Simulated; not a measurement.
# CCl4, a composed functional: a self-consistent calculation at fixed positions

Program: an electronic-structure code (development build), plane waves with its own PAW datasets. The system is an isolated atom, molecule or cluster in a periodic box.

## Input

Lengths are in Å, energies in eV and positions fractional. Keys for the starting density, mixing and convergence are left out.

```yaml
crystal:
  lattice:
    - [14.268539, 0.0, 0.0]
    - [0.0, 14.571629, 0.0]
    - [0.0, 0.0, 14.424833]
  atoms:
    - { symbol: C, position: [0.48277537, 0.480550065, 0.477181186] }
    - { symbol: Cl, position: [0.432445844, 0.592763674, 0.48875973] }
    - { symbol: Cl, position: [0.58411322, 0.49441409, 0.411380623] }
    - { symbol: Cl, position: [0.502903157, 0.43752866, 0.588619377] }
    - { symbol: Cl, position: [0.41588678, 0.407236326, 0.420768095] }
kpoints:
  mp_grid: { grid: [1, 1, 1], shift: [0, 0, 0] }
magnetization:
  spin_polarized: false
scf:
  occupations: { method: cold, width: 0.1708 }
hamiltonian:
  pseudopotentials: { kind: paw }
  xc: { preset: r2scan0, exx: 0.105 }
basis:
  ecutwfc: 500
```

## Result

- Free energy: -4586.1437 eV per cell, -917.2287 eV per atom (its zero depends on the PAW datasets)
- Valence electrons: 32
- k-points at the start of the run: 1
- Spin: not polarised

Electrons near each atom are the smooth valence density's integral over a sphere (radii in Å: C 1.06, Cl 1.28). The spheres may overlap, only waves up to 11 Å⁻¹ are summed, and the values aren't ionic charges.

| Atom | Electrons |
|---|---|
| C 1 | 4.39 |
| Cl 2 | 6.34 |
| Cl 3 | 6.40 |
| Cl 4 | 6.39 |
| Cl 5 | 6.53 |

Long-wave Fourier components of the smooth valence density, as its integral over the cell times exp(-iG·r), in electrons:

| h k l | d, Å | Re | Im |
|---|---|---|---|
| 0 1 0 | 14.572 | -28.2 | -3.27 |
| 0 0 1 | 14.425 | -28.1 | -4.25 |
| 1 0 0 | 14.268 | -28.5 | -3.07 |
| 0 1 1 | 10.251 | 24.4 | 6.13 |
| 0 1 -1 | 10.251 | 25.1 | -1.45 |
| 1 1 0 | 10.195 | 25.0 | 4.98 |
| 1 -1 0 | 10.195 | 25.4 | -0.94 |
| 1 0 1 | 10.144 | 24.9 | 6.26 |
| 1 0 -1 | 10.144 | 25.2 | -0.12 |
| 1 1 1 | 8.325 | -22.1 | -6.40 |
| 1 1 -1 | 8.325 | -22.0 | -2.08 |
| 1 -1 1 | 8.325 | -22.3 | -3.51 |
| 1 -1 -1 | 8.325 | -21.8 | 3.55 |
| 0 2 0 | 7.286 | 18.9 | 5.58 |

This state isn't known to be the ground state.
